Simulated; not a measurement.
# Si8C8, a composed functional: a self-consistent calculation at fixed positions

Program: an electronic-structure code (development build), plane waves with its own PAW datasets. The cell is strained, with displaced atoms. It was generated, and needn't be a real material.

## Input

Lengths are in Å, energies in eV and positions fractional. Keys for the starting density, mixing and convergence are left out.

```yaml
crystal:
  lattice:
    - [1.501114, 2.600572, 0.016778]
    - [-1.53041, 2.617486, 0.00477]
    - [0.078567, 0.081401, 19.802538]
  atoms:
    - { symbol: Si, position: [0.331016, 0.332579, 0.248851] }
    - { symbol: Si, position: [0.666016, 0.662415, 0.75068] }
    - { symbol: C, position: [0.329818, 0.334349, 0.969041] }
    - { symbol: C, position: [0.677347, 0.657566, 0.468896] }
    - { symbol: C, position: [0.986607, 0.003413, 0.092376] }
    - { symbol: C, position: [0.004204, 0.011708, 0.594966] }
    - { symbol: C, position: [0.336834, 0.328816, 0.343384] }
    - { symbol: C, position: [0.653238, 0.674283, 0.845967] }
    - { symbol: C, position: [0.324784, 0.332465, 0.719003] }
    - { symbol: C, position: [0.646634, 0.682951, 0.219933] }
    - { symbol: Si, position: [0.333679, 0.332282, 0.625227] }
    - { symbol: Si, position: [0.666931, 0.667304, 0.126302] }
    - { symbol: Si, position: [0.007163, 0.989862, 0.000137] }
    - { symbol: Si, position: [0.001029, 0.991821, 0.499598] }
    - { symbol: Si, position: [0.321685, 0.33646, 0.873778] }
    - { symbol: Si, position: [0.653068, 0.67579, 0.373958] }
kpoints:
  mp_grid: { grid: [7, 7, 1], shift: [0.0, 0.5, 0.5] }
magnetization:
  spin_polarized: false
scf:
  occupations: { method: gaussian, width: 0.0461 }
  lower_state_search: "off"
hamiltonian:
  pseudopotentials: { kind: paw }
  xc: { exchange: r2scan, correlation: pbe }
basis:
  ecutwfc: 500
```

## Result

- Free energy: -7133.0659 eV per cell, -445.8166 eV per atom (its zero depends on the PAW datasets)
- Energy extrapolated to zero smearing: -7133.0659 eV per cell
- Valence electrons: 64
- k-points at the start of the run: 25
- Spin: not polarised

Electrons near each atom are the smooth valence density's integral over a sphere (radii in Å: Si 1.40, C 1.06). The spheres may overlap, only waves up to 11 Å⁻¹ are summed, and the values aren't ionic charges.

| Atom | Electrons |
|---|---|
| Si 1 | 4.83 |
| Si 2 | 4.73 |
| C 3 | 4.40 |
| C 4 | 4.41 |
| C 5 | 4.40 |
| C 6 | 4.41 |
| C 7 | 4.42 |
| C 8 | 4.45 |
| C 9 | 4.42 |
| C 10 | 4.46 |
| Si 11 | 4.81 |
| Si 12 | 4.71 |
| Si 13 | 4.83 |
| Si 14 | 4.74 |
| Si 15 | 4.83 |
| Si 16 | 4.75 |

Long-wave Fourier components of the smooth valence density, as its integral over the cell times exp(-iG·r), in electrons:

| h k l | d, Å | Re | Im |
|---|---|---|---|
| 0 0 1 | 19.802 | 0.10 | -0.01 |
| 0 0 2 | 9.901 | -0.06 | 0.08 |
| 0 0 3 | 6.601 | 0.16 | 0.17 |
| 0 0 5 | 3.960 | -0.10 | -0.35 |
| 0 0 6 | 3.300 | 0.00 | -0.14 |
| 0 0 7 | 2.829 | -0.08 | -0.33 |
| 0 1 0 | 2.634 | -2.71 | -0.06 |
| 0 1 -1 | 2.612 | -1.80 | -0.49 |
| 0 1 1 | 2.610 | 2.05 | -0.80 |
| 1 1 0 | 2.609 | -2.98 | -0.24 |
| 1 0 0 | 2.608 | -3.05 | -0.20 |
| 1 0 1 | 2.590 | 1.78 | -0.56 |
| 1 1 1 | 2.589 | -1.44 | 1.08 |
| 1 1 -1 | 2.584 | 1.53 | 1.18 |

This state isn't known to be the ground state.
